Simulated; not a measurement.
# N4H8MnCl2, PBE: a self-consistent calculation at fixed positions

Program: an electronic-structure code (development build), plane waves with its own PAW datasets. The cell is strained, with displaced atoms. It was generated, and needn't be a real material.

## Input

Lengths are in Å, energies in eV and positions fractional. Keys for the starting density, mixing and convergence are left out.

```yaml
crystal:
  lattice:
    - [4.454338, 3.86611, -0.087826]
    - [4.595353, -4.025962, 0.026985]
    - [1.170323, 0.039071, -3.98876]
  atoms:
    - { symbol: "N", position: [0.24798, 0.848293, 0.610731] }
    - { symbol: "N", position: [0.150906, 0.750439, 0.38653] }
    - { symbol: "N", position: [0.748195, 0.146944, 0.394019] }
    - { symbol: "N", position: [0.844094, 0.245664, 0.616375] }
    - { symbol: H, position: [0.326599, 0.988209, 0.485222] }
    - { symbol: H, position: [0.010902, 0.670108, 0.519279] }
    - { symbol: H, position: [0.667231, 0.006049, 0.522835] }
    - { symbol: H, position: [0.989923, 0.33069, 0.480876] }
    - { symbol: Mn, position: [0.001373, 0.007535, 0.996878] }
    - { symbol: Cl, position: [0.282347, 0.281596, 0.000992] }
    - { symbol: Cl, position: [0.711739, 0.719121, 0.995545] }
    - { symbol: H, position: [0.367936, 0.727552, 0.710011] }
    - { symbol: H, position: [0.269636, 0.632915, 0.307159] }
    - { symbol: H, position: [0.631442, 0.268558, 0.300049] }
    - { symbol: H, position: [0.729075, 0.365557, 0.704178] }
kpoints:
  mp_grid: { grid: [3, 3, 5], shift: [0.5, 0.5, 0.5] }
magnetization:
  spin_polarized: false
scf:
  occupations: { method: fermi_dirac }
  lower_state_search: "off"
hamiltonian:
  pseudopotentials: { kind: paw }
  xc: pbe
basis:
  ecutwfc: 420
```

## Result

- Free energy: -7723.9462 eV per cell, -514.9297 eV per atom (its zero depends on the PAW datasets)
- Energy extrapolated to zero smearing: -7723.8169 eV per cell
- Valence electrons: 57
- k-points at the start of the run: 23
- Spin: not polarised

Electrons near each atom are the smooth valence density's integral over a sphere (radii in Å: N 1.02, H 0.66, Mn 1.40, Cl 1.28). The spheres may overlap, only waves up to 11 Å⁻¹ are summed, and the values aren't ionic charges.

| Atom | Electrons |
|---|---|
| N 1 | 5.45 |
| N 2 | 5.51 |
| N 3 | 5.47 |
| N 4 | 5.48 |
| H 5 | 0.96 |
| H 6 | 0.98 |
| H 7 | 0.93 |
| H 8 | 0.90 |
| Mn 9 | 14.32 |
| Cl 10 | 6.21 |
| Cl 11 | 6.20 |
| H 12 | 0.92 |
| H 13 | 1.03 |
| H 14 | 0.95 |
| H 15 | 1.01 |

Long-wave Fourier components of the smooth valence density, as its integral over the cell times exp(-iG·r), in electrons:

| h k l | d, Å | Re | Im |
|---|---|---|---|
| 0 1 0 | 5.958 | 16.2 | -0.51 |
| 1 0 0 | 5.711 | 15.4 | -0.10 |
| 1 1 0 | 4.330 | 17.6 | -0.48 |
| 0 0 1 | 3.979 | 6.06 | 0.54 |
| 1 -1 0 | 3.943 | 5.32 | 0.66 |
| 1 0 1 | 3.648 | 6.07 | 0.01 |
| 0 1 1 | 3.616 | 6.50 | -0.33 |
| 1 1 1 | 3.472 | 1.49 | -0.70 |
| 0 1 -1 | 3.069 | 5.03 | -0.81 |
| 1 0 -1 | 2.982 | 5.56 | -0.34 |
| 0 2 0 | 2.979 | -5.59 | -1.17 |
| 2 0 0 | 2.856 | -5.19 | -0.67 |
| 1 -1 1 | 2.844 | 25.8 | 0.67 |
| 1 -1 -1 | 2.760 | 25.2 | 0.36 |

This state isn't known to be the ground state.
